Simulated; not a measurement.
# Zn4Pd2O8, PBEsol: a self-consistent calculation at fixed positions

Program: an electronic-structure code (development build), plane waves with its own PAW datasets. The cell is strained, with displaced atoms. It was generated, and needn't be a real material.

## Input

Lengths are in Å, energies in eV and positions fractional. Keys for the starting density, mixing and convergence are left out.

```yaml
crystal:
  lattice:
    - [0.016554, 4.291308, 4.300362]
    - [4.216118, 0.024861, 4.292055]
    - [4.273631, 4.340514, -0.032652]
  atoms:
    - { symbol: Zn, position: [0.494601, 0.473249, 0.513627] }
    - { symbol: Zn, position: [0.007037, 0.503703, 0.50346] }
    - { symbol: Zn, position: [0.479506, 0.519068, 0.003787] }
    - { symbol: Zn, position: [0.511587, 0.981888, 0.49282] }
    - { symbol: Pd, position: [0.900935, 0.882492, 0.863936] }
    - { symbol: Pd, position: [0.106132, 0.131174, 0.136982] }
    - { symbol: O, position: [0.209327, 0.244594, 0.299839] }
    - { symbol: O, position: [0.258144, 0.723236, 0.765328] }
    - { symbol: O, position: [0.262605, 0.244899, 0.759598] }
    - { symbol: O, position: [0.749145, 0.288834, 0.695753] }
    - { symbol: O, position: [0.714236, 0.234038, 0.304799] }
    - { symbol: O, position: [0.753466, 0.733061, 0.75913] }
    - { symbol: O, position: [0.245132, 0.743103, 0.274826] }
    - { symbol: O, position: [0.747802, 0.760868, 0.263757] }
kpoints:
  mp_grid: { grid: [4, 4, 4], shift: [0.0, 0.0, 0.0] }
magnetization:
  spin_polarized: false
scf:
  occupations: { method: gaussian, width: 0.0563 }
  lower_state_search: "off"
hamiltonian:
  pseudopotentials: { kind: paw }
  xc: pbesol
total_charge: 2
basis:
  ecutwfc: 420
```

## Result

- Free energy: -31429.8393 eV per cell, -2244.9885 eV per atom (its zero depends on the PAW datasets)
- Energy extrapolated to zero smearing: -31429.8297 eV per cell
- Valence electrons: 130
- k-points at the start of the run: 36
- Spin: not polarised

Electrons near each atom are the smooth valence density's integral over a sphere (radii in Å: Zn 1.40, Pd 1.40, O 0.95). The spheres may overlap, only waves up to 11 Å⁻¹ are summed, and the values aren't ionic charges.

| Atom | Electrons |
|---|---|
| Zn 1 | 11.92 |
| Zn 2 | 11.62 |
| Zn 3 | 11.28 |
| Zn 4 | 11.61 |
| Pd 5 | 17.60 |
| Pd 6 | 17.68 |
| O 7 | 5.54 |
| O 8 | 5.66 |
| O 9 | 5.54 |
| O 10 | 5.53 |
| O 11 | 5.57 |
| O 12 | 5.51 |
| O 13 | 5.57 |
| O 14 | 5.52 |

Long-wave Fourier components of the smooth valence density, as its integral over the cell times exp(-iG·r), in electrons:

| h k l | d, Å | Re | Im |
|---|---|---|---|
| 0 0 1 | 5.000 | -6.34 | 0.61 |
| 1 1 1 | 4.950 | 0.21 | -0.10 |
| 1 0 0 | 4.924 | 3.09 | -1.73 |
| 0 1 0 | 4.911 | -0.91 | 0.09 |
| 1 1 0 | 4.312 | 3.61 | 2.06 |
| 1 0 1 | 4.303 | 2.14 | -4.07 |
| 0 1 1 | 4.236 | -1.47 | 1.34 |
| 0 1 -1 | 3.054 | 22.5 | 7.82 |
| 1 1 2 | 3.045 | -22.2 | -0.90 |
| 2 1 1 | 3.038 | -22.4 | 4.08 |
| 1 0 -1 | 3.036 | 22.0 | -2.60 |
| 1 2 1 | 3.008 | -22.7 | 8.49 |
| 1 -1 0 | 2.993 | 22.2 | 2.76 |
| 1 1 -1 | 2.611 | 29.9 | -2.98 |

This state isn't known to be the ground state.
